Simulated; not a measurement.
# Yb2Pd4In8Pt, r2SCAN: a self-consistent calculation at fixed positions

Program: an electronic-structure code (development build), plane waves with its own PAW datasets. The cell is a crystal's, with a point defect. It was generated, and needn't be a real material.

## Input

Lengths are in Å, energies in eV and positions fractional. Keys for the starting density, mixing and convergence are left out.

```yaml
crystal:
  lattice:
    - [7.727793, 0.072842, -0.009378]
    - [0.043231, 4.391664, -0.060937]
    - [-2.977647, -0.15044, 8.975713]
  atoms:
    - { symbol: Yb, position: [0.163174, 0.728144, 0.790506] }
    - { symbol: Yb, position: [0.826892, 0.228234, 0.20863] }
    - { symbol: Pd, position: [0.248692, 0.262579, 0.040811] }
    - { symbol: Pd, position: [0.725196, 0.70923, 0.953163] }
    - { symbol: Pd, position: [0.268751, 0.248824, 0.592375] }
    - { symbol: Pd, position: [0.701314, 0.795295, 0.405304] }
    - { symbol: In, position: [0.896013, 0.214547, 0.878789] }
    - { symbol: In, position: [0.112463, 0.763474, 0.140572] }
    - { symbol: In, position: [0.896871, 0.230102, 0.572932] }
    - { symbol: In, position: [0.116959, 0.742677, 0.438976] }
    - { symbol: In, position: [0.453433, 0.23919, 0.361838] }
    - { symbol: In, position: [0.547087, 0.736477, 0.635101] }
    - { symbol: In, position: [0.498212, 0.259505, 0.863249] }
    - { symbol: In, position: [0.509345, 0.76462, 0.107716] }
    - { symbol: Pt, position: [0.387179, 0.736166, 0.394989] }
kpoints:
  mp_grid: { grid: [3, 4, 2], shift: [0.0, 0.0, 0.0] }
magnetization:
  spin_polarized: false
scf:
  occupations: { method: fermi_dirac, width: 0.0558 }
  lower_state_search: standard
hamiltonian:
  pseudopotentials: { kind: paw }
  xc: r2scan
basis:
  ecutwfc: 500
```

## Result

- Free energy: -112989.3055 eV per cell, -7532.6204 eV per atom (its zero depends on the PAW datasets)
- Energy extrapolated to zero smearing: -112989.2670 eV per cell
- Valence electrons: 242
- k-points at the start of the run: 14
- Spin: not polarised

Electrons near each atom are the smooth valence density's integral over a sphere (radii in Å: Yb 1.40, Pd 1.40, In 1.40, Pt 1.40). The spheres may overlap, only waves up to 11 Å⁻¹ are summed, and the values aren't ionic charges.

| Atom | Electrons |
|---|---|
| Yb 1 | 22.03 |
| Yb 2 | 22.02 |
| Pd 3 | 17.41 |
| Pd 4 | 17.48 |
| Pd 5 | 17.45 |
| Pd 6 | 17.58 |
| In 7 | 11.58 |
| In 8 | 11.63 |
| In 9 | 11.54 |
| In 10 | 11.93 |
| In 11 | 12.06 |
| In 12 | 11.82 |
| In 13 | 11.61 |
| In 14 | 11.61 |
| Pt 15 | 18.15 |

Long-wave Fourier components of the smooth valence density, as its integral over the cell times exp(-iG·r), in electrons:

| h k l | d, Å | Re | Im |
|---|---|---|---|
| 0 0 1 | 8.970 | -1.47 | -8.66 |
| 1 0 0 | 7.332 | -9.64 | -11.6 |
| 1 0 -1 | 6.831 | -5.68 | 1.85 |
| 1 0 1 | 4.961 | 29.3 | 17.7 |
| 1 0 -2 | 4.512 | -0.10 | 11.3 |
| 0 0 2 | 4.485 | 15.2 | 14.0 |
| 0 1 0 | 4.390 | 2.04 | 13.3 |
| 0 1 -1 | 3.986 | -4.86 | -2.90 |
| 0 1 1 | 3.901 | -5.45 | -18.2 |
| 2 0 -1 | 3.845 | -29.4 | -12.1 |
| 1 1 0 | 3.782 | 7.12 | -6.20 |
| 1 -1 0 | 3.750 | -1.72 | 21.5 |
| 1 1 -1 | 3.744 | 5.88 | 7.61 |
| 2 0 0 | 3.666 | -27.9 | 1.22 |

This state isn't known to be the ground state.
